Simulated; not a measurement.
# CrSe2Li, a composed functional: a self-consistent calculation at fixed positions

Program: an electronic-structure code (development build), plane waves with its own PAW datasets. The cell is a known structure type with other elements put in, at an estimated volume. It was generated, and needn't be a real material.

## Input

Lengths are in Å, energies in eV and positions fractional. Keys for the starting density, mixing and convergence are left out.

```yaml
crystal:
  lattice:
    - [1.821468, 3.154872, 0.0]
    - [-1.821468, 3.154872, 0.0]
    - [0.0, 0.0, 6.345625]
  atoms:
    - { symbol: Cr, position: [0.0, 0.0, 0.0], spin: 3.0 }
    - { symbol: Se, position: [0.3333, 0.3334, 0.2247] }
    - { symbol: Se, position: [0.6667, 0.6666, 0.7753] }
    - { symbol: Li, position: [0.0, 0.0, 0.5] }
kpoints:
  mp_grid: { grid: [6, 6, 3], shift: [0, 0, 0] }
magnetization:
  spin_polarized: true
scf:
  occupations: { method: fermi_dirac }
hamiltonian:
  pseudopotentials: { kind: paw }
  xc:
    exchange: hjs_pbesol
    correlation: pbesol
    exx: { coeff: 0.187, omega: 0.18 }
basis:
  ecutwfc: 420
```

## Result

- Free energy: -14431.6176 eV per cell, -3607.9044 eV per atom (its zero depends on the PAW datasets)
- Energy extrapolated to zero smearing: -14431.6175 eV per cell
- Valence electrons: 49
- k-points at the start of the run: 34
- Spin: collinear
- Total spin moment of the cell: about 3.0 μB

Electrons near each atom are the smooth valence density's integral over a sphere (radii in Å: Cr 1.40, Se 1.40, Li 1.40). The spheres may overlap, only waves up to 11 Å⁻¹ are summed, and the values aren't ionic charges. The spin moments are the program's own, from other spheres that don't overlap.

| Atom | Electrons | Spin moment, μB |
|---|---|---|
| Cr 1 | 13.26 | 2.96 |
| Se 2 | 15.15 | -0.10 |
| Se 3 | 15.15 | -0.10 |
| Li 4 | 2.63 | -0.01 |

Long-wave Fourier components of the smooth valence density, as its integral over the cell times exp(-iG·r), in electrons:

| h k l | d, Å | Re | Im |
|---|---|---|---|
| 0 0 1 | 6.346 | 14.6 | 0.00 |
| 0 0 2 | 3.173 | -9.97 | 0.00 |
| 0 1 0 | 3.155 | 0.22 | 0.00 |
| 1 0 0 | 3.155 | 0.23 | 0.00 |
| 1 1 0 | 3.155 | 0.23 | 0.00 |
| 0 1 1 | 2.825 | -12.4 | 0.00 |
| 0 1 -1 | 2.825 | 23.4 | 0.00 |
| 1 0 1 | 2.825 | -12.4 | 0.00 |
| 1 0 -1 | 2.825 | 23.4 | 0.00 |
| 1 1 1 | 2.825 | 23.4 | 0.00 |
| 1 1 -1 | 2.825 | -12.4 | 0.00 |
| 0 1 2 | 2.237 | 12.5 | 0.00 |
| 0 1 -2 | 2.237 | 21.8 | 0.00 |
| 1 0 2 | 2.237 | 12.5 | 0.00 |

This state isn't known to be the ground state.
